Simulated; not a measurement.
# Pr8Ge6, r2SCAN: a self-consistent calculation at fixed positions

Program: an electronic-structure code (development build), plane waves with its own PAW datasets. The cell matches entry 2310910 of the Crystallography Open Database, at 1.038 times its volume per atom.

## Input

Lengths are in Å, energies in eV and positions fractional. Keys for the starting density, mixing and convergence are left out.

```yaml
crystal:
  lattice:
    - [-4.634526, 4.634526, 4.634526]
    - [4.634526, -4.634526, 4.634526]
    - [4.634526, 4.634526, -4.634526]
  atoms:
    - { symbol: Pr, position: [0.148, 0.148, 0.148] }
    - { symbol: Pr, position: [0.852, 0.5, 0.0] }
    - { symbol: Pr, position: [0.5, 0.0, 0.352] }
    - { symbol: Pr, position: [0.0, 0.852, 0.5] }
    - { symbol: Pr, position: [0.352, 0.5, 0.0] }
    - { symbol: Pr, position: [0.648, 0.648, 0.648] }
    - { symbol: Pr, position: [0.0, 0.352, 0.5] }
    - { symbol: Pr, position: [0.5, 0.0, 0.852] }
    - { symbol: Ge, position: [0.25, 0.625, 0.375] }
    - { symbol: Ge, position: [0.375, 0.25, 0.625] }
    - { symbol: Ge, position: [0.75, 0.875, 0.125] }
    - { symbol: Ge, position: [0.125, 0.75, 0.875] }
    - { symbol: Ge, position: [0.625, 0.375, 0.25] }
    - { symbol: Ge, position: [0.875, 0.125, 0.75] }
kpoints:
  mp_grid: { grid: [3, 3, 3], shift: [0.5, 0.5, 0.5] }
magnetization:
  spin_polarized: false
scf:
  occupations: { method: fermi_dirac, width: 0.0113 }
  lower_state_search: standard
hamiltonian:
  pseudopotentials: { kind: paw }
  xc: r2scan
basis:
  ecutwfc: 500
```

## Result

- Free energy: -81406.7662 eV per cell, -5814.7690 eV per atom (its zero depends on the PAW datasets)
- Energy extrapolated to zero smearing: -81406.7487 eV per cell
- Valence electrons: 188
- k-points at the start of the run: 4
- Spin: not polarised

Electrons near each atom are the smooth valence density's integral over a sphere (radii in Å: Pr 1.40, Ge 1.40). The spheres may overlap, only waves up to 11 Å⁻¹ are summed, and the values aren't ionic charges.

| Atom | Electrons |
|---|---|
| Pr 1 | 10.37 |
| Pr 2 | 10.37 |
| Pr 3 | 10.37 |
| Pr 4 | 10.37 |
| Pr 5 | 10.37 |
| Pr 6 | 10.37 |
| Pr 7 | 10.37 |
| Pr 8 | 10.37 |
| Ge 9 | 12.95 |
| Ge 10 | 12.95 |
| Ge 11 | 12.95 |
| Ge 12 | 12.95 |
| Ge 13 | 12.95 |
| Ge 14 | 12.95 |

Long-wave Fourier components of the smooth valence density, as its integral over the cell times exp(-iG·r), in electrons:

| h k l | d, Å | Re | Im |
|---|---|---|---|
| 0 1 1 | 3.784 | 3.27 | 17.1 |
| 0 1 -2 | 3.784 | 3.27 | 17.1 |
| 1 0 1 | 3.784 | 3.27 | 17.1 |
| 1 0 -2 | 3.784 | -3.27 | -17.1 |
| 1 -2 0 | 3.784 | 3.27 | 17.1 |
| 1 -2 1 | 3.784 | -3.27 | -17.1 |
| 2 -1 0 | 3.784 | -3.27 | 17.1 |
| 2 -1 -1 | 3.784 | -3.27 | 17.1 |
| 0 2 -1 | 3.784 | -3.27 | 17.1 |
| 1 1 0 | 3.784 | 3.27 | 17.1 |
| 1 1 -2 | 3.784 | -3.27 | -17.1 |
| 2 0 -1 | 3.784 | 3.27 | -17.1 |
| 0 0 2 | 3.277 | -2.54 | 0.00 |
| 0 2 0 | 3.277 | -2.54 | 0.00 |

This state isn't known to be the ground state.
